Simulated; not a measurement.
# TlZn3, a composed functional: a self-consistent calculation at fixed positions

Program: an electronic-structure code (development build), plane waves with its own PAW datasets. The cell is a known structure type with other elements put in, then strained and with its atoms displaced. It was generated, and needn't be a real material.

## Input

Lengths are in Å, energies in eV and positions fractional. Keys for the starting density, mixing and convergence are left out.

```yaml
crystal:
  lattice:
    - [4.260528, -0.076259, 0.090531]
    - [-0.076259, 4.009082, -0.099185]
    - [0.090531, -0.099185, 4.307033]
  atoms:
    - { symbol: Tl, position: [0.015912, 0.909741, 0.902935] }
    - { symbol: Zn, position: [0.023198, 0.507585, 0.47714] }
    - { symbol: Zn, position: [0.550414, 0.027424, 0.455938] }
    - { symbol: Zn, position: [0.588556, 0.523286, 0.932522] }
kpoints:
  mp_grid: { grid: [3, 3, 3], shift: [0, 0, 0] }
magnetization:
  spin_polarized: false
scf:
  occupations: { method: fermi_dirac }
hamiltonian:
  pseudopotentials: { kind: paw }
  xc:
    exchange: pbe
    correlation: pbe
    exx: { coeff: 0.347, omega: 0.254 }
basis:
  ecutwfc: 420
```

## Result

The hybrid ran on the mesh above. Its free energy and density were then corrected to a 4×5×4 mesh, by adding the change that a PBE run showed between the two meshes.

- Free energy: -21403.7808 eV per cell, -5350.9452 eV per atom (its zero depends on the PAW datasets)
- Valence electrons: 49
- k-points at the start of the run: 14
- Spin: not polarised

Electrons near each atom are the smooth valence density's integral over a sphere (radii in Å: Tl 1.40, Zn 1.40). The spheres may overlap, only waves up to 11 Å⁻¹ are summed, and the values aren't ionic charges.

| Atom | Electrons |
|---|---|
| Tl 1 | 11.55 |
| Zn 2 | 11.28 |
| Zn 3 | 11.07 |
| Zn 4 | 11.30 |

Long-wave Fourier components of the smooth valence density, as its integral over the cell times exp(-iG·r), in electrons:

| h k l | d, Å | Re | Im |
|---|---|---|---|
| 0 0 1 | 4.301 | -2.67 | 5.27 |
| 1 0 0 | 4.256 | 1.22 | 5.93 |
| 0 1 0 | 4.004 | -2.18 | 4.98 |
| 1 0 1 | 3.089 | -2.29 | 4.30 |
| 0 1 -1 | 3.001 | 0.50 | 6.36 |
| 1 -1 0 | 2.969 | -3.59 | -5.60 |
| 1 0 -1 | 2.965 | -0.55 | 0.20 |
| 1 1 0 | 2.866 | -3.20 | 3.09 |
| 0 1 1 | 2.865 | -5.39 | 3.75 |
| 1 -1 1 | 2.519 | 28.3 | 1.13 |
| 1 1 -1 | 2.391 | 20.4 | -14.8 |
| 1 1 1 | 2.378 | 23.8 | 0.51 |
| 1 -1 -1 | 2.374 | 20.1 | -15.0 |
| 0 0 2 | 2.150 | 18.2 | 14.6 |

This state isn't known to be the ground state.
